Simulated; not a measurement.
# BAg, a composed functional: a self-consistent calculation at fixed positions

Program: an electronic-structure code (development build), plane waves with its own PAW datasets. The system is an isolated atom, molecule or cluster in a periodic box.

## Input

Lengths are in Å, energies in eV and positions fractional. Keys for the starting density, mixing and convergence are left out.

```yaml
crystal:
  lattice:
    - [13.158034, 0.0, 0.0]
    - [0.0, 12.572906, 0.0]
    - [0.0, 0.0, 10.800676]
  atoms:
    - { symbol: B, position: [0.399740887, 0.393275634, 0.479117448], spin: 1.0 }
    - { symbol: Ag, position: [0.600259113, 0.606724366, 0.520882552], spin: 1.0 }
kpoints:
  mp_grid: { grid: [1, 1, 1], shift: [0, 0, 0] }
magnetization:
  spin_polarized: true
scf:
  occupations: { method: fermi_dirac }
hamiltonian:
  pseudopotentials: { kind: paw }
  xc: { exchange: pbe, correlation: pbe, exx: { coeff: 0.316 } }
basis:
  ecutwfc: 420
```

## Result

- Free energy: -7741.6494 eV per cell, -3870.8247 eV per atom (its zero depends on the PAW datasets)
- Energy extrapolated to zero smearing: -7741.6494 eV per cell
- Valence electrons: 22
- k-points at the start of the run: 1
- Spin: collinear
- Total spin moment of the cell: about 0.0 μB

Electrons near each atom are the smooth valence density's integral over a sphere (radii in Å: B 1.15, Ag 1.40). The spheres may overlap, only waves up to 11 Å⁻¹ are summed, and the values aren't ionic charges. The spin moments are the program's own, from other spheres that don't overlap.

| Atom | Electrons | Spin moment, μB |
|---|---|---|
| B 1 | 1.87 | 0.76 |
| Ag 2 | 17.82 | -0.51 |

Long-wave Fourier components of the smooth valence density, as its integral over the cell times exp(-iG·r), in electrons:

| h k l | d, Å | Re | Im |
|---|---|---|---|
| 1 0 0 | 13.158 | -17.3 | 9.29 |
| 0 1 0 | 12.573 | -16.7 | 9.78 |
| 0 0 1 | 10.801 | -20.9 | 2.04 |
| 1 1 0 | 9.090 | 5.53 | -14.9 |
| 1 -1 0 | 9.090 | 20.7 | 0.62 |
| 1 0 1 | 8.348 | 14.9 | -10.6 |
| 1 0 -1 | 8.348 | 18.0 | -7.31 |
| 0 1 1 | 8.193 | 14.2 | -11.0 |
| 0 1 -1 | 8.193 | 17.6 | -7.83 |
| 1 1 1 | 6.955 | -2.77 | 14.9 |
| 1 1 -1 | 6.955 | -7.78 | 13.8 |
| 1 -1 1 | 6.955 | -19.9 | 1.35 |
| 1 -1 -1 | 6.955 | -19.7 | -2.55 |
| 2 0 0 | 6.579 | 6.03 | -14.2 |

This state isn't known to be the ground state.
